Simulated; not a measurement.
# Au2Cd2Br2S4, r2SCAN: a self-consistent calculation at fixed positions

Program: an electronic-structure code (development build), plane waves with its own PAW datasets. The cell is a known structure type with other elements put in, at an estimated volume. It was generated, and needn't be a real material.

## Input

Lengths are in Å, energies in eV and positions fractional. Keys for the starting density, mixing and convergence are left out.

```yaml
crystal:
  lattice:
    - [0.0, 3.912383, 0.0]
    - [6.327392, -1.956191, 0.0]
    - [0.174526, 0.0, -9.344403]
  atoms:
    - { symbol: Au, position: [0.28313, 0.56626, 0.30409] }
    - { symbol: Au, position: [0.71687, 0.43374, 0.69591] }
    - { symbol: Cd, position: [0.0, 0.0, 0.5] }
    - { symbol: Cd, position: [0.0, 0.0, 0.0] }
    - { symbol: Br, position: [0.63792, 0.27584, 0.0724] }
    - { symbol: Br, position: [0.36208, 0.72416, 0.9276] }
    - { symbol: S, position: [0.9196, 0.8392, 0.2559] }
    - { symbol: S, position: [0.0804, 0.1608, 0.7441] }
    - { symbol: S, position: [0.3567, 0.7134, 0.5534] }
    - { symbol: S, position: [0.6433, 0.2866, 0.4466] }
kpoints:
  mp_grid: { grid: [5, 3, 2], shift: [0.0, 0.0, 0.5] }
magnetization:
  spin_polarized: false
scf:
  occupations: { method: fermi_dirac, width: 0.0541 }
  lower_state_search: "off"
hamiltonian:
  pseudopotentials: { kind: paw }
  xc: r2scan
basis:
  ecutwfc: 500
```

## Result

- Free energy: -52072.7938 eV per cell, -5207.2794 eV per atom (its zero depends on the PAW datasets)
- Energy extrapolated to zero smearing: -52072.7415 eV per cell
- Valence electrons: 116
- k-points at the start of the run: 15
- Spin: not polarised

Electrons near each atom are the smooth valence density's integral over a sphere (radii in Å: Au 1.40, Cd 1.40, Br 1.40, S 1.32). The spheres may overlap, only waves up to 11 Å⁻¹ are summed, and the values aren't ionic charges.

| Atom | Electrons |
|---|---|
| Au 1 | 17.58 |
| Au 2 | 17.58 |
| Cd 3 | 18.75 |
| Cd 4 | 18.70 |
| Br 5 | 6.09 |
| Br 6 | 6.09 |
| S 7 | 5.22 |
| S 8 | 5.22 |
| S 9 | 5.12 |
| S 10 | 5.12 |

Long-wave Fourier components of the smooth valence density, as its integral over the cell times exp(-iG·r), in electrons:

| h k l | d, Å | Re | Im |
|---|---|---|---|
| 0 0 1 | 9.344 | -11.2 | 0.00 |
| 0 1 0 | 6.326 | 6.34 | 0.00 |
| 0 1 1 | 5.285 | 22.4 | 0.00 |
| 0 1 -1 | 5.194 | -2.46 | 0.00 |
| 0 0 2 | 4.672 | 13.6 | 0.00 |
| 0 1 2 | 3.792 | 34.8 | 0.00 |
| 1 -1 0 | 3.738 | 21.3 | 0.00 |
| 1 0 0 | 3.738 | 21.3 | 0.00 |
| 0 1 -2 | 3.725 | 53.3 | 0.00 |
| 1 0 1 | 3.477 | -15.8 | 0.00 |
| 1 -1 -1 | 3.477 | -15.8 | 0.00 |
| 1 0 -1 | 3.464 | 17.9 | 0.00 |
| 1 -1 1 | 3.464 | 17.9 | 0.00 |
| 0 2 0 | 3.163 | 30.7 | 0.00 |

This state isn't known to be the ground state.
